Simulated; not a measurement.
# O8Mo2Hg2, r2SCAN: a self-consistent calculation at fixed positions

Program: an electronic-structure code (development build), plane waves with its own PAW datasets. The cell is strained, with displaced atoms. It was generated, and needn't be a real material.

## Input

Lengths are in Å, energies in eV and positions fractional. Keys for the starting density, mixing and convergence are left out.

```yaml
crystal:
  lattice:
    - [0.00585, 6.107832, 0.044407]
    - [5.559177, -3.048466, -0.033831]
    - [1.935733, -0.033092, -4.89254]
  atoms:
    - { symbol: O, position: [0.212012, 0.208249, 0.976401] }
    - { symbol: O, position: [0.991155, 0.806925, 0.561032] }
    - { symbol: O, position: [0.853135, 0.857667, 0.019974] }
    - { symbol: O, position: [0.988077, 0.19437, 0.469291] }
    - { symbol: O, position: [0.486963, 0.228898, 0.518445] }
    - { symbol: O, position: [0.265823, 0.793498, 0.950504] }
    - { symbol: O, position: [0.527409, 0.781551, 0.475651] }
    - { symbol: O, position: [0.779213, 0.280553, 0.008212] }
    - { symbol: Mo, position: [0.174841, 0.00402, 0.748988] }
    - { symbol: Mo, position: [0.836355, 0.005952, 0.259189] }
    - { symbol: Hg, position: [0.483723, 0.473636, 0.016672] }
    - { symbol: Hg, position: [0.964408, 0.48593, 0.511421] }
kpoints:
  mp_grid: { grid: [4, 4, 4], shift: [0.0, 0.0, 0.0] }
magnetization:
  spin_polarized: false
scf:
  occupations: { method: fermi_dirac }
  lower_state_search: "off"
hamiltonian:
  pseudopotentials: { kind: paw }
  xc: r2scan
basis:
  ecutwfc: 500
```

## Result

- Free energy: -42134.2142 eV per cell, -3511.1845 eV per atom (its zero depends on the PAW datasets)
- Energy extrapolated to zero smearing: -42134.2142 eV per cell
- Valence electrons: 116
- k-points at the start of the run: 36
- Spin: not polarised

Electrons near each atom are the smooth valence density's integral over a sphere (radii in Å: O 0.95, Mo 1.40, Hg 1.40). The spheres may overlap, only waves up to 11 Å⁻¹ are summed, and the values aren't ionic charges.

| Atom | Electrons |
|---|---|
| O 1 | 5.93 |
| O 2 | 5.86 |
| O 3 | 5.81 |
| O 4 | 5.87 |
| O 5 | 5.63 |
| O 6 | 5.70 |
| O 7 | 5.62 |
| O 8 | 5.55 |
| Mo 9 | 14.01 |
| Mo 10 | 13.65 |
| Hg 11 | 18.84 |
| Hg 12 | 18.57 |

Long-wave Fourier components of the smooth valence density, as its integral over the cell times exp(-iG·r), in electrons:

| h k l | d, Å | Re | Im |
|---|---|---|---|
| 1 0 0 | 5.274 | 15.2 | 1.83 |
| 1 -1 0 | 5.242 | 13.8 | -4.05 |
| 0 1 0 | 5.168 | -0.45 | -6.20 |
| 0 0 1 | 4.888 | -0.45 | 1.78 |
| 0 1 1 | 4.472 | -2.98 | -1.09 |
| 1 -1 -1 | 3.995 | 5.71 | 2.66 |
| 1 0 1 | 3.949 | -5.29 | -4.25 |
| 1 0 -1 | 3.306 | -38.6 | -8.76 |
| 1 -1 1 | 3.264 | 41.7 | -3.60 |
| 2 -1 0 | 3.054 | -28.0 | -4.86 |
| 0 1 -1 | 3.035 | 1.40 | -2.68 |
| 1 -2 -1 | 3.033 | -36.8 | 1.30 |
| 1 1 1 | 3.025 | 37.8 | 3.53 |
| 1 1 0 | 3.010 | 11.4 | -1.62 |

This state isn't known to be the ground state.
